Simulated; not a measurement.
# Ga2O7P, a composed functional: a self-consistent calculation at fixed positions

Program: an electronic-structure code (development build), plane waves with its own PAW datasets. The cell is a crystal's, with a point defect. It was generated, and needn't be a real material.

## Input

Lengths are in Å, energies in eV and positions fractional. Keys for the starting density, mixing and convergence are left out.

```yaml
crystal:
  lattice:
    - [3.952916, 2.280682, 2.251253]
    - [-3.955429, 2.27827, 2.2581]
    - [-0.003346, -4.563347, 2.259125]
  atoms:
    - { symbol: Ga, position: [0.956528, 0.602999, 0.583039] }
    - { symbol: Ga, position: [0.582455, 0.581008, 0.982221] }
    - { symbol: O, position: [0.289705, 0.281543, 0.987859] }
    - { symbol: O, position: [0.974575, 0.281256, 0.296753] }
    - { symbol: O, position: [0.332728, 0.012075, 0.30538] }
    - { symbol: O, position: [0.899486, 0.917097, 0.906814] }
    - { symbol: O, position: [0.361799, 0.75269, 0.736895] }
    - { symbol: O, position: [0.737341, 0.346626, 0.738794] }
    - { symbol: O, position: [0.745986, 0.764068, 0.346822] }
    - { symbol: P, position: [0.105559, 0.132733, 0.082842] }
kpoints:
  mp_grid: { grid: [4, 4, 4], shift: [0.0, 0.5, 0.5] }
magnetization:
  spin_polarized: false
scf:
  occupations: { method: fermi_dirac, width: 0.1028 }
  lower_state_search: "off"
hamiltonian:
  pseudopotentials: { kind: paw }
  xc: { exchange: rpw86, correlation: lyp }
basis:
  ecutwfc: 420
```

## Result

- Free energy: -12405.7199 eV per cell, -1240.5720 eV per atom (its zero depends on the PAW datasets)
- Energy extrapolated to zero smearing: -12405.5241 eV per cell
- Valence electrons: 73
- k-points at the start of the run: 32
- Spin: not polarised

Electrons near each atom are the smooth valence density's integral over a sphere (radii in Å: Ga 1.40, O 0.95, P 1.39). The spheres may overlap, only waves up to 11 Å⁻¹ are summed, and the values aren't ionic charges.

| Atom | Electrons |
|---|---|
| Ga 1 | 12.64 |
| Ga 2 | 12.80 |
| O 3 | 6.19 |
| O 4 | 5.84 |
| O 5 | 5.43 |
| O 6 | 6.12 |
| O 7 | 5.48 |
| O 8 | 5.51 |
| O 9 | 5.59 |
| P 10 | 11.32 |

Long-wave Fourier components of the smooth valence density, as its integral over the cell times exp(-iG·r), in electrons:

| h k l | d, Å | Re | Im |
|---|---|---|---|
| 0 0 1 | 4.815 | 6.48 | 4.65 |
| 0 1 0 | 4.815 | -10.5 | 7.51 |
| 1 0 0 | 4.809 | 4.97 | 7.28 |
| 1 -1 0 | 3.954 | 9.82 | -6.51 |
| 1 0 -1 | 3.953 | -9.21 | -1.87 |
| 0 1 -1 | 3.950 | 8.19 | 4.03 |
| 1 -1 -1 | 3.058 | 18.3 | 13.3 |
| 1 -1 1 | 3.053 | 26.8 | -0.66 |
| 1 1 -1 | 3.052 | 18.7 | -14.0 |
| 0 1 1 | 3.037 | -5.91 | -14.1 |
| 1 0 1 | 3.033 | -16.0 | -2.80 |
| 1 1 0 | 3.032 | -5.80 | -12.9 |
| 1 -2 0 | 2.419 | -1.50 | 0.05 |
| 1 0 -2 | 2.418 | 1.51 | 6.38 |

This state isn't known to be the ground state.
